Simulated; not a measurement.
# Ge2Ag2Ba, PBE: a self-consistent calculation at fixed positions

Program: an electronic-structure code (development build), plane waves with its own PAW datasets. The cell is strained, with displaced atoms. It was generated, and needn't be a real material.

## Input

Lengths are in Å, energies in eV and positions fractional. Keys for the starting density, mixing and convergence are left out.

```yaml
crystal:
  lattice:
    - [0.034851, 4.459517, 0.048018]
    - [4.469862, 0.034851, 0.03612]
    - [2.210203, 2.191146, -5.573823]
  atoms:
    - { symbol: Ge, position: [0.39686, 0.372345, 0.248454] }
    - { symbol: Ge, position: [0.594372, 0.645741, 0.768867] }
    - { symbol: Ag, position: [0.733776, 0.246693, 0.510157] }
    - { symbol: Ag, position: [0.215299, 0.769598, 0.460045] }
    - { symbol: Ba, position: [0.007117, 0.009149, 0.979144] }
kpoints:
  mp_grid: { grid: [4, 4, 3], shift: [0.5, 0.5, 0.5] }
magnetization:
  spin_polarized: false
scf:
  occupations: { method: fermi_dirac }
  lower_state_search: "off"
hamiltonian:
  pseudopotentials: { kind: paw }
  xc: pbe
basis:
  ecutwfc: 420
```

## Result

- Free energy: -29721.9702 eV per cell, -5944.3940 eV per atom (its zero depends on the PAW datasets)
- Energy extrapolated to zero smearing: -29721.9297 eV per cell
- Valence electrons: 76
- k-points at the start of the run: 24
- Spin: not polarised

Electrons near each atom are the smooth valence density's integral over a sphere (radii in Å: Ge 1.40, Ag 1.40, Ba 1.40). The spheres may overlap, only waves up to 11 Å⁻¹ are summed, and the values aren't ionic charges.

| Atom | Electrons |
|---|---|
| Ge 1 | 13.00 |
| Ge 2 | 12.91 |
| Ag 3 | 18.16 |
| Ag 4 | 18.18 |
| Ba 5 | 7.41 |

Long-wave Fourier components of the smooth valence density, as its integral over the cell times exp(-iG·r), in electrons:

| h k l | d, Å | Re | Im |
|---|---|---|---|
| 0 0 1 | 5.614 | -24.3 | -2.24 |
| 0 1 0 | 4.174 | -7.10 | 0.42 |
| 1 0 0 | 4.173 | -11.2 | -0.47 |
| 0 1 1 | 4.131 | -9.88 | 2.50 |
| 1 0 1 | 4.115 | -15.1 | -0.79 |
| 1 1 1 | 3.181 | -1.85 | -6.81 |
| 1 -1 0 | 3.132 | -2.43 | -3.74 |
| 1 0 -1 | 2.896 | 15.5 | 0.42 |
| 0 1 -1 | 2.891 | 11.1 | 0.18 |
| 0 1 2 | 2.848 | 7.38 | -1.87 |
| 1 0 2 | 2.838 | 24.9 | 2.56 |
| 0 0 2 | 2.807 | 6.85 | 7.03 |
| 1 1 0 | 2.799 | 28.4 | 2.26 |
| 1 -1 -1 | 2.740 | 31.5 | 3.19 |

This state isn't known to be the ground state.
